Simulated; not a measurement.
# RuLa, PBE: a self-consistent calculation at fixed positions

Program: an electronic-structure code (development build), plane waves with its own PAW datasets. The cell is a known structure type with other elements put in, then strained and with its atoms displaced. It was generated, and needn't be a real material.

## Input

Lengths are in Å, energies in eV and positions fractional. Keys for the starting density, mixing and convergence are left out.

```yaml
crystal:
  lattice:
    - [3.829022, 0.013355, -0.016259]
    - [0.013355, 3.705838, -0.059574]
    - [-0.016259, -0.059574, 3.63737]
  atoms:
    - { symbol: Ru, position: [0.978634, 0.007748, 0.999425] }
    - { symbol: La, position: [0.488442, 0.481494, 0.518688] }
kpoints:
  mp_grid: { grid: [5, 5, 5], shift: [0.5, 0.5, 0.0] }
magnetization:
  spin_polarized: false
scf:
  occupations: { method: fermi_dirac }
  lower_state_search: "off"
hamiltonian:
  pseudopotentials: { kind: paw }
  xc: pbe
basis:
  ecutwfc: 420
```

## Result

- Free energy: -12128.6226 eV per cell, -6064.3113 eV per atom (its zero depends on the PAW datasets)
- Energy extrapolated to zero smearing: -12128.5962 eV per cell
- Valence electrons: 27
- k-points at the start of the run: 63
- Spin: not polarised

Electrons near each atom are the smooth valence density's integral over a sphere (radii in Å: Ru 1.40, La 1.40). The spheres may overlap, only waves up to 11 Å⁻¹ are summed, and the values aren't ionic charges.

| Atom | Electrons |
|---|---|
| Ru 1 | 14.88 |
| La 2 | 8.25 |

Long-wave Fourier components of the smooth valence density, as its integral over the cell times exp(-iG·r), in electrons:

| h k l | d, Å | Re | Im |
|---|---|---|---|
| 1 0 0 | 3.829 | 5.91 | 1.16 |
| 0 1 0 | 3.704 | 5.99 | -1.20 |
| 0 0 1 | 3.636 | 5.98 | 0.68 |
| 1 1 0 | 2.671 | 11.7 | 1.33 |
| 1 -1 0 | 2.653 | 11.5 | 1.42 |
| 1 0 -1 | 2.648 | 11.5 | 1.70 |
| 0 1 -1 | 2.638 | 11.5 | 0.27 |
| 1 0 1 | 2.625 | 11.4 | 1.03 |
| 0 1 1 | 2.554 | 11.1 | -0.37 |
| 1 1 -1 | 2.184 | 4.71 | -0.05 |
| 1 -1 1 | 2.161 | 4.51 | 1.51 |
| 1 -1 -1 | 2.126 | 4.44 | 1.00 |
| 1 1 1 | 2.123 | 4.51 | 0.43 |
| 2 0 0 | 1.914 | 6.26 | 1.57 |

This state isn't known to be the ground state.
